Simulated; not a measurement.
# AgO2, a composed functional +U: a self-consistent calculation at fixed positions

Program: an electronic-structure code (development build), plane waves with its own PAW datasets. The cell is a known structure type with other elements put in, then strained and with its atoms displaced. It was generated, and needn't be a real material.

## Input

Lengths are in Å, energies in eV and positions fractional. Keys for the starting density, mixing and convergence are left out.

```yaml
crystal:
  lattice:
    - [-0.024292, 2.458435, 2.432589]
    - [2.455537, -0.021939, 2.430236]
    - [2.44147, 2.442015, -0.007872]
  atoms:
    - { symbol: Ag, position: [0.994677, 0.03284, 0.978072] }
    - { symbol: O, position: [0.24122, 0.194176, 0.298878] }
    - { symbol: O, position: [0.773194, 0.743866, 0.753737] }
kpoints:
  mp_grid: { grid: [6, 6, 6], shift: [0.5, 0.0, 0.5] }
magnetization:
  spin_polarized: false
scf:
  occupations: { method: fermi_dirac, width: 0.0126 }
  lower_state_search: "off"
hamiltonian:
  pseudopotentials: { kind: paw }
  xc: { exchange: { rpw86: 0.77, slater: 0.23 }, correlation: pbe }
  hubbard:
    projectors: all-electron-ortho-atomic
    sites: [{ species: Ag, l: d, u_eff: 5.84 }]
basis:
  ecutwfc: 420
```

## Result

- Free energy: -8708.5130 eV per cell, -2902.8377 eV per atom (its zero depends on the PAW datasets)
- Energy extrapolated to zero smearing: -8708.5118 eV per cell
- Valence electrons: 31
- k-points at the start of the run: 108
- Spin: not polarised

Electrons near each atom are the smooth valence density's integral over a sphere (radii in Å: Ag 1.40, O 0.95). The spheres may overlap, only waves up to 11 Å⁻¹ are summed, and the values aren't ionic charges.

| Atom | Electrons |
|---|---|
| Ag 1 | 18.74 |
| O 2 | 5.56 |
| O 3 | 5.54 |

Eigenvalues of the Hubbard occupation matrices (for one spin):

- Ag 1 4d: 0.83 0.87 0.94 0.99 0.99

Long-wave Fourier components of the smooth valence density, as its integral over the cell times exp(-iG·r), in electrons:

| h k l | d, Å | Re | Im |
|---|---|---|---|
| 1 0 0 | 2.848 | 12.9 | 0.35 |
| 0 1 0 | 2.844 | 13.0 | -2.15 |
| 0 0 1 | 2.823 | 10.7 | 1.80 |
| 1 1 1 | 2.811 | 11.0 | -0.40 |
| 1 0 1 | 2.461 | 3.16 | 3.37 |
| 0 1 1 | 2.460 | 3.14 | -0.95 |
| 1 1 0 | 2.435 | 3.23 | -2.88 |
| 1 -1 0 | 1.754 | 11.2 | 0.50 |
| 1 0 -1 | 1.734 | 11.3 | -0.14 |
| 0 1 -1 | 1.733 | 10.6 | -0.70 |
| 2 1 1 | 1.729 | 11.3 | -0.29 |
| 1 2 1 | 1.727 | 11.0 | -0.82 |
| 1 1 2 | 1.727 | 11.4 | -0.15 |
| 1 -1 -1 | 1.490 | 4.63 | 0.54 |

This state isn't known to be the ground state.
